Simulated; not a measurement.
# Rh3TeAg3Ir, PBE +U: a self-consistent calculation at fixed positions

Program: an electronic-structure code (development build), plane waves with its own PAW datasets. The cell is a stack of two films. It was generated, and needn't be a real material.

## Input

Lengths are in Å, energies in eV and positions fractional. Keys for the starting density, mixing and convergence are left out.

```yaml
crystal:
  lattice:
    - [4.02851, -0.000362, -0.008133]
    - [-0.000362, 4.046263, 0.00572]
    - [-0.017355, 0.012207, 8.52997]
  atoms:
    - { symbol: Rh, position: [0.215885, 0.672084, 0.121363] }
    - { symbol: Rh, position: [0.734673, 0.180289, 0.132437] }
    - { symbol: Rh, position: [0.710321, 0.677422, 0.400853] }
    - { symbol: Te, position: [0.216095, 0.17074, 0.398513] }
    - { symbol: Ag, position: [0.971933, 0.466013, 0.666124] }
    - { symbol: Ag, position: [0.474091, 0.486724, 0.868413] }
    - { symbol: Ag, position: [0.966593, 0.98634, 0.863726] }
    - { symbol: Ir, position: [0.469186, 0.979949, 0.658881] }
kpoints:
  mp_grid: { grid: [5, 5, 2], shift: [0.0, 0.5, 0.5] }
magnetization:
  spin_polarized: true
  magnetic_field: -24.82
scf:
  occupations: { method: fermi_dirac }
hamiltonian:
  pseudopotentials: { kind: paw }
  xc: pbe
  hubbard:
    projectors: all-electron-ortho-atomic
    sites: [{ species: Ir, l: d, u_eff: 1.76 }]
basis:
  ecutwfc: 420
```

## Result

- Free energy: -60889.8106 eV per cell, -7611.2263 eV per atom (its zero depends on the PAW datasets)
- Energy extrapolated to zero smearing: -60889.6438 eV per cell
- Valence electrons: 141
- k-points at the start of the run: 25
- Spin: collinear
- Total spin moment of the cell: about -1.0 μB

Electrons near each atom are the smooth valence density's integral over a sphere (radii in Å: Rh 1.40, Te 1.40, Ag 1.40, Ir 1.40). The spheres may overlap, only waves up to 11 Å⁻¹ are summed, and the values aren't ionic charges. The spin moments are the program's own, from other spheres that don't overlap.

| Atom | Electrons | Spin moment, μB |
|---|---|---|
| Rh 1 | 16.02 | -0.38 |
| Rh 2 | 16.01 | -0.35 |
| Rh 3 | 16.13 | -0.10 |
| Te 4 | 14.11 | 0.00 |
| Ag 5 | 18.37 | -0.01 |
| Ag 6 | 18.34 | -0.01 |
| Ag 7 | 18.36 | -0.01 |
| Ir 8 | 16.07 | -0.05 |

Eigenvalues of the Hubbard occupation matrices (spin up; spin down):

- Ir 8 5d: 0.78 0.80 0.85 0.85 0.89; 0.78 0.81 0.86 0.87 0.90

Long-wave Fourier components of the smooth valence density, as its integral over the cell times exp(-iG·r), in electrons:

| h k l | d, Å | Re | Im |
|---|---|---|---|
| 0 0 1 | 8.530 | 3.81 | 14.7 |
| 0 0 2 | 4.265 | -9.20 | 2.63 |
| 0 1 0 | 4.046 | -3.00 | -0.26 |
| 1 0 0 | 4.029 | 3.00 | 2.52 |
| 0 1 1 | 3.660 | 1.34 | -2.00 |
| 0 1 -1 | 3.652 | -1.46 | 1.40 |
| 1 0 -1 | 3.648 | -0.10 | -3.38 |
| 1 0 1 | 3.637 | 1.20 | 0.77 |
| 0 1 2 | 2.940 | -2.24 | 4.63 |
| 1 0 -2 | 2.934 | -1.52 | 2.61 |
| 0 1 -2 | 2.931 | 3.11 | 0.82 |
| 1 0 2 | 2.923 | -4.20 | -5.18 |
| 1 -1 0 | 2.855 | 1.66 | 3.87 |
| 1 1 0 | 2.855 | 5.21 | -1.73 |

This state isn't known to be the ground state.
